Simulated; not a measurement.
# Rh6Eu2P2, PBEsol +U: a self-consistent calculation at fixed positions

Program: an electronic-structure code (development build), plane waves with its own PAW datasets. The cell is a known structure type with other elements put in, at an estimated volume. It was generated, and needn't be a real material.

## Input

Lengths are in Å, energies in eV and positions fractional. Keys for the starting density, mixing and convergence are left out.

```yaml
crystal:
  lattice:
    - [5.633429, 0.0, 0.0]
    - [0.0, 5.633429, 0.0]
    - [0.0, 0.0, 5.31603]
  atoms:
    - { symbol: Rh, position: [0.0, 0.5, 0.1451] }
    - { symbol: Rh, position: [0.5, 0.0, 0.8549] }
    - { symbol: Rh, position: [0.25, 0.25, 0.5] }
    - { symbol: Rh, position: [0.25, 0.75, 0.5] }
    - { symbol: Rh, position: [0.75, 0.75, 0.5] }
    - { symbol: Rh, position: [0.75, 0.25, 0.5] }
    - { symbol: Eu, position: [0.0, 0.0, 0.0] }
    - { symbol: Eu, position: [0.5, 0.5, 0.0] }
    - { symbol: P, position: [0.0, 0.5, 0.7211] }
    - { symbol: P, position: [0.5, 0.0, 0.2789] }
kpoints:
  mp_grid: { grid: [3, 3, 4], shift: [0.5, 0.5, 0.5] }
magnetization:
  spin_polarized: false
scf:
  occupations: { method: fermi_dirac }
hamiltonian:
  pseudopotentials: { kind: paw }
  xc: pbesol
  hubbard:
    projectors: all-electron-ortho-atomic
    sites:
      - { species: Eu, l: f, u_eff: 6.5 }
      - { species: Rh, l: d, u_eff: 2.32 }
basis:
  ecutwfc: 420
```

## Result

- Free energy: -56823.2718 eV per cell, -5682.3272 eV per atom (its zero depends on the PAW datasets)
- Energy extrapolated to zero smearing: -56823.1631 eV per cell
- Valence electrons: 146
- k-points at the start of the run: 18 (the crystal's symmetry wasn't imposed)
- Spin: not polarised

Electrons near each atom are the smooth valence density's integral over a sphere (radii in Å: Rh 1.40, Eu 1.40, P 1.39). The spheres may overlap, only waves up to 11 Å⁻¹ are summed, and the values aren't ionic charges.

| Atom | Electrons |
|---|---|
| Rh 1 | 16.55 |
| Rh 2 | 16.55 |
| Rh 3 | 16.49 |
| Rh 4 | 16.49 |
| Rh 5 | 16.49 |
| Rh 6 | 16.49 |
| Eu 7 | 14.63 |
| Eu 8 | 14.63 |
| P 9 | 5.37 |
| P 10 | 5.37 |

Eigenvalues of the Hubbard occupation matrices (for one spin):

- Rh 1 4d: 0.82 0.82 0.82 0.83 0.91
- Rh 2 4d: 0.82 0.82 0.82 0.83 0.91
- Rh 3 4d: 0.75 0.76 0.86 0.90 0.93
- Rh 4 4d: 0.75 0.76 0.86 0.90 0.93
- Rh 5 4d: 0.75 0.76 0.86 0.90 0.93
- Rh 6 4d: 0.75 0.76 0.86 0.90 0.93
- Eu 7 4f: 0.01 0.01 0.02 0.03 1.00 1.00 1.00
- Eu 8 4f: 0.01 0.01 0.02 0.03 1.00 1.00 1.00

Long-wave Fourier components of the smooth valence density, as its integral over the cell times exp(-iG·r), in electrons:

| h k l | d, Å | Re | Im |
|---|---|---|---|
| 0 0 1 | 5.316 | -14.4 | 0.00 |
| 1 1 0 | 3.983 | -7.87 | 0.00 |
| 1 -1 0 | 3.983 | -7.87 | 0.00 |
| 0 1 1 | 3.866 | 0.00 | 14.9 |
| 0 1 -1 | 3.866 | 0.00 | -15.0 |
| 1 0 1 | 3.866 | 0.00 | -15.0 |
| 1 0 -1 | 3.866 | 0.00 | 15.0 |
| 1 1 1 | 3.188 | 6.64 | 0.00 |
| 1 1 -1 | 3.188 | 6.64 | 0.00 |
| 1 -1 1 | 3.188 | 6.64 | 0.00 |
| 1 -1 -1 | 3.188 | 6.64 | 0.00 |
| 0 2 0 | 2.817 | 0.51 | 0.00 |
| 2 0 0 | 2.817 | 0.51 | 0.00 |
| 0 0 2 | 2.658 | 48.1 | 0.00 |

This state isn't known to be the ground state.
